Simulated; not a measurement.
# Ba2Al2Ge2H2PbCdLi2, a composed functional: a self-consistent calculation at fixed positions

Program: an electronic-structure code (development build), plane waves with its own PAW datasets. The cell is a stack of two films. It was generated, and needn't be a real material.

## Input

Lengths are in Å, energies in eV and positions fractional. Keys for the starting density, mixing and convergence are left out.

```yaml
crystal:
  lattice:
    - [4.487401, 0.115184, 0.100798]
    - [2.143948, -3.838294, 0.08886]
    - [0.315971, -0.139215, 14.186934]
  atoms:
    - { symbol: Ba, position: [0.968698, 0.627293, 0.087992] }
    - { symbol: Ba, position: [0.978843, 0.582104, 0.421268] }
    - { symbol: Al, position: [0.614412, 0.279062, 0.28746] }
    - { symbol: Al, position: [0.606604, 0.324226, 0.612319] }
    - { symbol: Ge, position: [0.247197, 0.967526, 0.238809] }
    - { symbol: Ge, position: [0.286244, 0.917536, 0.591719] }
    - { symbol: H, position: [0.620077, 0.289015, 0.05702] }
    - { symbol: H, position: [0.659031, 0.230957, 0.38974] }
    - { symbol: Pb, position: [0.954492, 0.033405, 0.729401] }
    - { symbol: Cd, position: [0.663351, 0.752777, 0.88031] }
    - { symbol: Li, position: [0.028219, 0.075229, 0.951227] }
    - { symbol: Li, position: [0.35017, 0.38855, 0.794194] }
kpoints:
  mp_grid: { grid: [5, 5, 2], shift: [0.5, 0.0, 0.5] }
magnetization:
  spin_polarized: false
scf:
  occupations: { method: cold, width: 0.1229 }
  lower_state_search: "off"
hamiltonian:
  pseudopotentials: { kind: paw }
  xc: { exchange: r2scan, correlation: pbesol }
basis:
  ecutwfc: 500
```

## Result

- Free energy: -42306.5489 eV per cell, -3525.5457 eV per atom (its zero depends on the PAW datasets)
- Energy extrapolated to zero smearing: -42306.5491 eV per cell
- Valence electrons: 96
- k-points at the start of the run: 25
- Spin: not polarised

Electrons near each atom are the smooth valence density's integral over a sphere (radii in Å: Ba 1.40, Al 1.40, Ge 1.40, H 0.66, Pb 1.40, Cd 1.40, Li 1.40). The spheres may overlap, only waves up to 11 Å⁻¹ are summed, and the values aren't ionic charges.

| Atom | Electrons |
|---|---|
| Ba 1 | 7.42 |
| Ba 2 | 7.40 |
| Al 3 | 2.31 |
| Al 4 | 2.42 |
| Ge 5 | 13.01 |
| Ge 6 | 13.32 |
| H 7 | 0.64 |
| H 8 | 0.79 |
| Pb 9 | 12.54 |
| Cd 10 | 18.80 |
| Li 11 | 2.65 |
| Li 12 | 2.83 |

Long-wave Fourier components of the smooth valence density, as its integral over the cell times exp(-iG·r), in electrons:

| h k l | d, Å | Re | Im |
|---|---|---|---|
| 0 0 1 | 14.174 | 2.71 | 13.0 |
| 0 0 2 | 7.087 | -11.2 | 3.09 |
| 0 0 3 | 4.725 | -6.01 | 15.4 |
| 1 0 0 | 3.973 | 6.69 | -3.56 |
| 0 1 0 | 3.891 | 21.7 | 21.3 |
| 1 0 1 | 3.855 | -16.5 | 13.7 |
| 1 1 0 | 3.798 | -2.33 | -20.8 |
| 1 0 -1 | 3.796 | 10.4 | 19.1 |
| 0 1 1 | 3.773 | -12.0 | 13.7 |
| 0 1 -1 | 3.732 | 0.03 | 1.23 |
| 1 1 1 | 3.714 | -10.8 | 4.94 |
| 1 1 -1 | 3.624 | -12.7 | -0.78 |
| 0 0 4 | 3.543 | -7.86 | 0.43 |
| 1 0 2 | 3.510 | -24.5 | -0.08 |

This state isn't known to be the ground state.
